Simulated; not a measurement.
# Sb2Ho6Fe, a composed functional: a self-consistent calculation at fixed positions

Program: an electronic-structure code (development build), plane waves with its own PAW datasets. The cell is strained, with displaced atoms. It was generated, and needn't be a real material.

## Input

Lengths are in Å, energies in eV and positions fractional. Keys for the starting density, mixing and convergence are left out.

```yaml
crystal:
  lattice:
    - [7.962756, 0.028972, 0.163628]
    - [-3.956287, 7.248936, -0.158306]
    - [0.083787, -0.045228, 4.398595]
  atoms:
    - { symbol: Sb, position: [0.344527, 0.642931, 0.025161] }
    - { symbol: Sb, position: [0.636954, 0.342084, 0.050957] }
    - { symbol: Ho, position: [0.603653, 0.035059, 0.46398] }
    - { symbol: Ho, position: [0.397925, 0.417562, 0.484047] }
    - { symbol: Ho, position: [0.017451, 0.582331, 0.460002] }
    - { symbol: Fe, position: [0.005098, 0.978825, 0.511383] }
    - { symbol: Ho, position: [0.237166, 0.986179, 0.026172] }
    - { symbol: Ho, position: [0.783609, 0.765575, 0.979342] }
    - { symbol: Ho, position: [0.058853, 0.265317, 0.935666] }
kpoints:
  mp_grid: { grid: [3, 3, 4], shift: [0.5, 0.0, 0.0] }
magnetization:
  spin_polarized: false
scf:
  occupations: { method: fermi_dirac }
  lower_state_search: "off"
hamiltonian:
  pseudopotentials: { kind: paw }
  xc: { exchange: { pbe: 0.38, rpbe: 0.62 }, correlation: pbesol }
basis:
  ecutwfc: 420
```

## Result

- Free energy: -85513.8964 eV per cell, -9501.5440 eV per atom (its zero depends on the PAW datasets)
- Energy extrapolated to zero smearing: -85511.8851 eV per cell
- Valence electrons: 172
- k-points at the start of the run: 19
- Spin: not polarised

Electrons near each atom are the smooth valence density's integral over a sphere (radii in Å: Sb 1.40, Ho 1.40, Fe 1.40). The spheres may overlap, only waves up to 11 Å⁻¹ are summed, and the values aren't ionic charges.

| Atom | Electrons |
|---|---|
| Sb 1 | 13.35 |
| Sb 2 | 13.28 |
| Ho 3 | 18.89 |
| Ho 4 | 19.04 |
| Ho 5 | 18.93 |
| Fe 6 | 15.49 |
| Ho 7 | 19.05 |
| Ho 8 | 19.02 |
| Ho 9 | 19.06 |

Long-wave Fourier components of the smooth valence density, as its integral over the cell times exp(-iG·r), in electrons:

| h k l | d, Å | Re | Im |
|---|---|---|---|
| 0 1 0 | 7.262 | 3.64 | -1.29 |
| 1 0 0 | 7.002 | 10.6 | -10.7 |
| 1 -1 0 | 6.957 | 15.2 | -2.69 |
| 0 0 1 | 4.395 | 8.01 | -8.10 |
| 1 1 0 | 4.150 | -1.56 | 15.0 |
| 1 -2 0 | 4.122 | -4.91 | -11.7 |
| 2 -1 0 | 3.979 | 12.9 | -4.26 |
| 0 1 -1 | 3.796 | -0.69 | 1.85 |
| 1 -1 1 | 3.793 | 3.15 | 8.10 |
| 1 0 1 | 3.765 | 1.63 | 5.87 |
| 0 1 1 | 3.726 | 5.39 | 6.20 |
| 1 0 -1 | 3.682 | 2.29 | -14.2 |
| 1 -1 -1 | 3.643 | 21.8 | -14.1 |
| 0 2 0 | 3.631 | 20.2 | 4.76 |

This state isn't known to be the ground state.
